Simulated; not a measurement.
# Nd4Ni8, PBE: a self-consistent calculation at fixed positions

Program: an electronic-structure code (development build), plane waves with its own PAW datasets. The cell is strained, with displaced atoms. It was generated, and needn't be a real material.

## Input

Lengths are in Å, energies in eV and positions fractional. Keys for the starting density, mixing and convergence are left out.

```yaml
crystal:
  lattice:
    - [-3.697306, 7.442339, 3.688785]
    - [3.741164, 0.019966, 3.692711]
    - [3.766972, 3.758923, -0.005841]
  atoms:
    - { symbol: Nd, position: [0.003282, 0.98424, 0.980458] }
    - { symbol: Nd, position: [0.50852, 0.462204, 0.010592] }
    - { symbol: Nd, position: [0.134971, 0.320403, 0.269325] }
    - { symbol: Nd, position: [0.627034, 0.80719, 0.258115] }
    - { symbol: Ni, position: [0.312248, 0.919802, 0.544238] }
    - { symbol: Ni, position: [0.834271, 0.452311, 0.573413] }
    - { symbol: Ni, position: [0.043181, 0.668097, 0.632227] }
    - { symbol: Ni, position: [0.552122, 0.12727, 0.613328] }
    - { symbol: Ni, position: [0.311456, 0.89832, 0.161029] }
    - { symbol: Ni, position: [0.784109, 0.458334, 0.120664] }
    - { symbol: Ni, position: [0.319798, 0.485341, 0.606566] }
    - { symbol: Ni, position: [0.81353, 0.917288, 0.717121] }
kpoints:
  mp_grid: { grid: [2, 4, 4], shift: [0.0, 0.0, 0.5] }
magnetization:
  spin_polarized: false
scf:
  occupations: { method: fermi_dirac }
  lower_state_search: "off"
hamiltonian:
  pseudopotentials: { kind: paw }
  xc: pbe
basis:
  ecutwfc: 420
```

## Result

- Free energy: -76037.6275 eV per cell, -6336.4690 eV per atom (its zero depends on the PAW datasets)
- Energy extrapolated to zero smearing: -76036.5256 eV per cell
- Valence electrons: 200
- k-points at the start of the run: 16
- Spin: not polarised

Electrons near each atom are the smooth valence density's integral over a sphere (radii in Å: Nd 1.40, Ni 1.38). The spheres may overlap, only waves up to 11 Å⁻¹ are summed, and the values aren't ionic charges.

| Atom | Electrons |
|---|---|
| Nd 1 | 11.72 |
| Nd 2 | 11.71 |
| Nd 3 | 11.68 |
| Nd 4 | 11.79 |
| Ni 5 | 18.03 |
| Ni 6 | 17.57 |
| Ni 7 | 17.65 |
| Ni 8 | 17.49 |
| Ni 9 | 17.83 |
| Ni 10 | 17.80 |
| Ni 11 | 17.78 |
| Ni 12 | 17.82 |

Long-wave Fourier components of the smooth valence density, as the integral over the cell of the density times exp(-iG·r), in electrons:

| h k l | d, Å | Re | Im |
|---|---|---|---|
| 1 0 0 | 8.561 | -1.49 | 1.02 |
| 0 1 1 | 4.521 | -1.46 | 1.52 |
| 1 0 1 | 4.519 | -7.13 | 23.6 |
| 0 1 0 | 4.462 | -3.11 | 16.1 |
| 0 0 1 | 4.323 | -30.1 | 15.8 |
| 1 1 1 | 4.314 | -35.6 | -16.0 |
| 1 -1 0 | 4.284 | -22.8 | -24.2 |
| 2 0 0 | 4.280 | -21.9 | 27.6 |
| 1 -1 -1 | 3.743 | 32.0 | -1.02 |
| 2 0 1 | 3.735 | -8.25 | 4.40 |
| 1 1 0 | 3.695 | -3.19 | -5.35 |
| 1 0 -1 | 3.423 | 11.1 | 3.07 |
| 2 1 1 | 3.413 | 6.02 | 9.92 |
| 2 -1 0 | 3.409 | 14.5 | 3.22 |

This state isn't known to be the ground state. Spin polarisation was switched off, and a magnetic state may lie much lower.
